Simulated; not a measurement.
# Ru2PrGe2, a composed functional: a self-consistent calculation at fixed positions

Program: an electronic-structure code (development build), plane waves with its own PAW datasets. The cell is strained, with displaced atoms. It was generated, and needn't be a real material.

## Input

Lengths are in Å, energies in eV and positions fractional. Keys for the starting density, mixing and convergence are left out.

```yaml
crystal:
  lattice:
    - [-0.007198, 4.205274, -0.000971]
    - [4.282105, -0.007198, -0.012584]
    - [2.152245, 2.100179, -4.996572]
  atoms:
    - { symbol: Ru, position: [0.783441, 0.248815, 0.48283] }
    - { symbol: Ru, position: [0.24552, 0.735819, 0.505212] }
    - { symbol: Pr, position: [0.980241, 0.982948, 0.048192] }
    - { symbol: Ge, position: [0.384413, 0.358264, 0.300711] }
    - { symbol: Ge, position: [0.654999, 0.693781, 0.723759] }
kpoints:
  mp_grid: { grid: [5, 5, 4], shift: [0.5, 0.5, 0.0] }
magnetization:
  spin_polarized: false
scf:
  occupations: { method: fermi_dirac, width: 0.018 }
  lower_state_search: standard
hamiltonian:
  pseudopotentials: { kind: paw }
  xc: { exchange: r2scan, correlation: pbe }
basis:
  ecutwfc: 500
```

## Result

- Free energy: -27333.6865 eV per cell, -5466.7373 eV per atom (its zero depends on the PAW datasets)
- Energy extrapolated to zero smearing: -27333.6788 eV per cell
- Valence electrons: 73
- k-points at the start of the run: 51
- Spin: not polarised

Electrons near each atom are the smooth valence density's integral over a sphere (radii in Å: Ru 1.40, Pr 1.40, Ge 1.40). The spheres may overlap, only waves up to 11 Å⁻¹ are summed, and the values aren't ionic charges.

| Atom | Electrons |
|---|---|
| Ru 1 | 15.63 |
| Ru 2 | 15.50 |
| Pr 3 | 10.37 |
| Ge 4 | 13.79 |
| Ge 5 | 13.60 |

Long-wave Fourier components of the smooth valence density, as its integral over the cell times exp(-iG·r), in electrons:

| h k l | d, Å | Re | Im |
|---|---|---|---|
| 0 0 1 | 4.990 | -23.4 | -3.34 |
| 0 1 1 | 3.943 | -8.83 | 2.27 |
| 0 1 0 | 3.927 | -4.17 | 2.55 |
| 1 0 1 | 3.876 | -6.05 | 1.22 |
| 1 0 0 | 3.875 | -4.12 | 2.50 |
| 1 -1 0 | 3.005 | 5.29 | 3.59 |
| 1 1 1 | 2.995 | 4.16 | -7.23 |
| 0 1 2 | 2.635 | 19.9 | -6.62 |
| 0 1 -1 | 2.619 | 23.0 | 0.34 |
| 1 0 2 | 2.610 | 19.5 | -6.59 |
| 1 0 -1 | 2.608 | 16.6 | 1.51 |
| 1 -1 -1 | 2.579 | 19.5 | -1.63 |
| 1 1 2 | 2.573 | 18.1 | 0.16 |
| 1 -1 1 | 2.570 | 13.0 | -2.61 |

This state isn't known to be the ground state.
